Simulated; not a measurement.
# NiSiFe2, PBEsol: a self-consistent calculation at fixed positions

Program: an electronic-structure code (development build), plane waves with its own PAW datasets. The cell is a known structure type with other elements put in, at an estimated volume. It was generated, and needn't be a real material.

## Input

Lengths are in Å, energies in eV and positions fractional. Keys for the starting density, mixing and convergence are left out.

```yaml
crystal:
  lattice:
    - [0.0, 2.872675, 2.872675]
    - [2.872675, 0.0, 2.872675]
    - [2.872675, 2.872675, 0.0]
  atoms:
    - { symbol: Ni, position: [0.5, 0.5, 0.5] }
    - { symbol: Si, position: [0.0, 0.0, 0.0] }
    - { symbol: Fe, position: [0.25, 0.25, 0.25] }
    - { symbol: Fe, position: [0.75, 0.75, 0.75] }
kpoints:
  mp_grid: { grid: [5, 5, 5], shift: [0.0, 0.0, 0.0] }
magnetization:
  spin_polarized: false
scf:
  occupations: { method: fermi_dirac }
  lower_state_search: "off"
hamiltonian:
  pseudopotentials: { kind: paw }
  xc: pbesol
basis:
  ecutwfc: 420
```

## Result

- Free energy: -15324.6743 eV per cell, -3831.1686 eV per atom (its zero depends on the PAW datasets)
- Energy extrapolated to zero smearing: -15324.5420 eV per cell
- Valence electrons: 54
- k-points at the start of the run: 10
- Spin: not polarised

Electrons near each atom are the smooth valence density's integral over a sphere (radii in Å: Ni 1.38, Si 1.40, Fe 1.40). The spheres may overlap, only waves up to 11 Å⁻¹ are summed, and the values aren't ionic charges.

| Atom | Electrons |
|---|---|
| Ni 1 | 17.87 |
| Si 2 | 3.56 |
| Fe 3 | 15.90 |
| Fe 4 | 15.90 |

Long-wave Fourier components of the smooth valence density, as the integral over the cell of the density times exp(-iG·r), in electrons:

| h k l | d, Å | Re | Im |
|---|---|---|---|
| 0 0 1 | 3.317 | -12.9 | 0.00 |
| 0 1 0 | 3.317 | -12.9 | 0.00 |
| 1 0 0 | 3.317 | -12.9 | 0.00 |
| 1 1 1 | 3.317 | -12.9 | 0.00 |
| 0 1 1 | 2.873 | -8.08 | 0.00 |
| 1 0 1 | 2.873 | -8.08 | 0.00 |
| 1 1 0 | 2.873 | -8.08 | 0.00 |
| 0 1 -1 | 2.031 | 27.5 | 0.00 |
| 1 0 -1 | 2.031 | 27.5 | 0.00 |
| 1 1 2 | 2.031 | 27.5 | 0.00 |
| 1 2 1 | 2.031 | 27.5 | 0.00 |
| 1 -1 0 | 2.031 | 27.5 | 0.00 |
| 2 1 1 | 2.031 | 27.5 | 0.00 |
| 0 1 2 | 1.732 | -9.32 | 0.00 |

This state isn't known to be the ground state. Spin polarisation was switched off, and a magnetic state may lie much lower.
